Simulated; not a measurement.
# SrHfF3, PBE: a self-consistent calculation at fixed positions

Program: an electronic-structure code (development build), plane waves with its own PAW datasets. The cell is a known structure type with other elements put in, at an estimated volume. It was generated, and needn't be a real material.

## Input

Lengths are in Å, energies in eV and positions fractional. Keys for the starting density, mixing and convergence are left out.

```yaml
crystal:
  lattice:
    - [4.28097, 0.0, 0.0]
    - [0.0, 4.28097, 0.0]
    - [0.0, 0.0, 4.28097]
  atoms:
    - { symbol: Sr, position: [0.0, 0.0, 0.0] }
    - { symbol: Hf, position: [0.5, 0.5, 0.5] }
    - { symbol: F, position: [0.5, 0.5, 0.0] }
    - { symbol: F, position: [0.0, 0.5, 0.5] }
    - { symbol: F, position: [0.5, 0.0, 0.5] }
kpoints:
  mp_grid: { grid: [4, 4, 4], shift: [0.0, 0.0, 0.0] }
magnetization:
  spin_polarized: false
scf:
  occupations: { method: fermi_dirac, width: 0.0252 }
  lower_state_search: "off"
hamiltonian:
  pseudopotentials: { kind: paw }
  xc: pbe
basis:
  ecutwfc: 420
```

## Result

- Free energy: -21692.4263 eV per cell, -4338.4853 eV per atom (its zero depends on the PAW datasets)
- Energy extrapolated to zero smearing: -21692.4184 eV per cell
- Valence electrons: 57
- k-points at the start of the run: 10
- Spin: not polarised

Electrons near each atom are the smooth valence density's integral over a sphere (radii in Å: Sr 1.40, Hf 1.40, F 0.96). The spheres may overlap, only waves up to 11 Å⁻¹ are summed, and the values aren't ionic charges.

| Atom | Electrons |
|---|---|
| Sr 1 | 8.06 |
| Hf 2 | 24.34 |
| F 3 | 6.74 |
| F 4 | 6.74 |
| F 5 | 6.74 |

Long-wave Fourier components of the smooth valence density, as its integral over the cell times exp(-iG·r), in electrons:

| h k l | d, Å | Re | Im |
|---|---|---|---|
| 0 0 1 | 4.281 | -20.6 | 0.00 |
| 0 1 0 | 4.281 | -20.6 | 0.00 |
| 1 0 0 | 4.281 | -20.6 | 0.00 |
| 0 1 1 | 3.027 | 16.8 | 0.00 |
| 0 1 -1 | 3.027 | 16.8 | 0.00 |
| 1 0 1 | 3.027 | 16.8 | 0.00 |
| 1 0 -1 | 3.027 | 16.8 | 0.00 |
| 1 1 0 | 3.027 | 16.8 | 0.00 |
| 1 -1 0 | 3.027 | 16.8 | 0.00 |
| 1 1 1 | 2.472 | 2.88 | 0.00 |
| 1 1 -1 | 2.472 | 2.88 | 0.00 |
| 1 -1 1 | 2.472 | 2.88 | 0.00 |
| 1 -1 -1 | 2.472 | 2.88 | 0.00 |
| 0 0 2 | 2.140 | 28.6 | 0.00 |

This state isn't known to be the ground state.
